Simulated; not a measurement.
# Hg4Se4, r2SCAN: a self-consistent calculation at fixed positions

Program: an electronic-structure code (development build), plane waves with its own PAW datasets. The cell is strained, with displaced atoms. It was generated, and needn't be a real material.

## Input

Lengths are in Å, energies in eV and positions fractional. Keys for the starting density, mixing and convergence are left out.

```yaml
crystal:
  lattice:
    - [-3.110855, 5.977443, 3.072357]
    - [2.755556, -3.220352, 6.252675]
    - [2.999441, 3.039259, -0.212489]
  atoms:
    - { symbol: Hg, position: [0.026844, 0.981067, 0.986733] }
    - { symbol: Hg, position: [0.001454, 0.498211, 0.518835] }
    - { symbol: Hg, position: [0.503418, 0.742475, 0.749611] }
    - { symbol: Hg, position: [0.477822, 0.25325, 0.234657] }
    - { symbol: Se, position: [0.11233, 0.173775, 0.447464] }
    - { symbol: Se, position: [0.115615, 0.688685, 0.975442] }
    - { symbol: Se, position: [0.606374, 0.944415, 0.246478] }
    - { symbol: Se, position: [0.627449, 0.454399, 0.663797] }
kpoints:
  mp_grid: { grid: [3, 3, 5], shift: [0.5, 0.5, 0.0] }
magnetization:
  spin_polarized: false
scf:
  occupations: { method: fermi_dirac }
  lower_state_search: "off"
hamiltonian:
  pseudopotentials: { kind: paw }
  xc: r2scan
basis:
  ecutwfc: 500
```

## Result

- Free energy: -77225.0315 eV per cell, -9653.1289 eV per atom (its zero depends on the PAW datasets)
- Energy extrapolated to zero smearing: -77225.0293 eV per cell
- Valence electrons: 144
- k-points at the start of the run: 23
- Spin: not polarised

Electrons near each atom are the smooth valence density's integral over a sphere (radii in Å: Hg 1.40, Se 1.40). The spheres may overlap, only waves up to 11 Å⁻¹ are summed, and the values aren't ionic charges.

| Atom | Electrons |
|---|---|
| Hg 1 | 18.67 |
| Hg 2 | 18.61 |
| Hg 3 | 18.65 |
| Hg 4 | 18.57 |
| Se 5 | 15.10 |
| Se 6 | 15.18 |
| Se 7 | 15.00 |
| Se 8 | 15.11 |

Long-wave Fourier components of the smooth valence density, as the integral over the cell of the density times exp(-iG·r), in electrons:

| h k l | d, Å | Re | Im |
|---|---|---|---|
| 0 1 0 | 7.454 | -0.36 | 3.44 |
| 1 0 0 | 7.088 | 0.25 | -4.91 |
| 1 -1 0 | 5.526 | 2.73 | -5.71 |
| 1 1 0 | 4.819 | -1.16 | -3.80 |
| 0 0 1 | 4.125 | -4.32 | -0.92 |
| 1 0 1 | 4.027 | -0.47 | -4.09 |
| 1 -1 1 | 3.748 | -2.55 | -5.64 |
| 0 2 0 | 3.727 | 3.51 | -1.07 |
| 0 1 -1 | 3.689 | 52.0 | 48.8 |
| 2 0 0 | 3.544 | 60.7 | -49.0 |
| 0 1 1 | 3.534 | -1.97 | -1.17 |
| 1 -2 0 | 3.501 | 49.9 | 42.0 |
| 2 -1 0 | 3.384 | -4.56 | -7.25 |
| 1 1 1 | 3.369 | 58.1 | 48.0 |

This state isn't known to be the ground state.
